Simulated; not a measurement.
# TeTm, r2SCAN: a self-consistent calculation at fixed positions

Program: an electronic-structure code (development build), plane waves with its own PAW datasets. The cell is a known structure type with other elements put in, at an estimated volume. It was generated, and needn't be a real material.

## Input

Lengths are in Å, energies in eV and positions fractional. Keys for the starting density, mixing and convergence are left out.

```yaml
crystal:
  lattice:
    - [0.0, 3.196756, 3.196756]
    - [3.196756, 0.0, 3.196756]
    - [3.196756, 3.196756, 0.0]
  atoms:
    - { symbol: Te, position: [0.5, 0.5, 0.5] }
    - { symbol: Tm, position: [0.0, 0.0, 0.0] }
kpoints:
  mp_grid: { grid: [5, 5, 5], shift: [0.0, 0.0, 0.0] }
magnetization:
  spin_polarized: false
scf:
  occupations: { method: fermi_dirac, width: 0.066 }
  lower_state_search: standard
hamiltonian:
  pseudopotentials: { kind: paw }
  xc: r2scan
basis:
  ecutwfc: 500
```

## Result

- Free energy: -19920.3780 eV per cell, -9960.1890 eV per atom (its zero depends on the PAW datasets)
- Energy extrapolated to zero smearing: -19920.2865 eV per cell
- Valence electrons: 39
- k-points at the start of the run: 63 (the crystal's symmetry wasn't imposed)
- Spin: not polarised

Electrons near each atom are the smooth valence density's integral over a sphere (radii in Å: Te 1.40, Tm 1.40). The spheres may overlap, only waves up to 11 Å⁻¹ are summed, and the values aren't ionic charges.

| Atom | Electrons |
|---|---|
| Te 1 | 14.29 |
| Tm 2 | 20.79 |

Long-wave Fourier components of the smooth valence density, as its integral over the cell times exp(-iG·r), in electrons:

| h k l | d, Å | Re | Im |
|---|---|---|---|
| 1 1 1 | 3.691 | 6.42 | 0.00 |
| 0 1 0 | 3.691 | 6.42 | 0.00 |
| 1 0 0 | 3.691 | 6.42 | 0.00 |
| 0 0 1 | 3.691 | 6.42 | 0.00 |
| 0 1 1 | 3.197 | 26.3 | 0.00 |
| 1 0 1 | 3.197 | 26.3 | 0.00 |
| 1 1 0 | 3.197 | 26.3 | 0.00 |
| 1 1 2 | 2.260 | 20.1 | 0.00 |
| 1 -1 0 | 2.260 | 20.1 | 0.00 |
| 0 1 -1 | 2.260 | 20.1 | 0.00 |
| 1 0 -1 | 2.260 | 20.1 | 0.00 |
| 1 2 1 | 2.260 | 20.1 | 0.00 |
| 2 1 1 | 2.260 | 20.1 | 0.00 |
| 1 -1 1 | 1.928 | 5.75 | 0.00 |

This state isn't known to be the ground state.
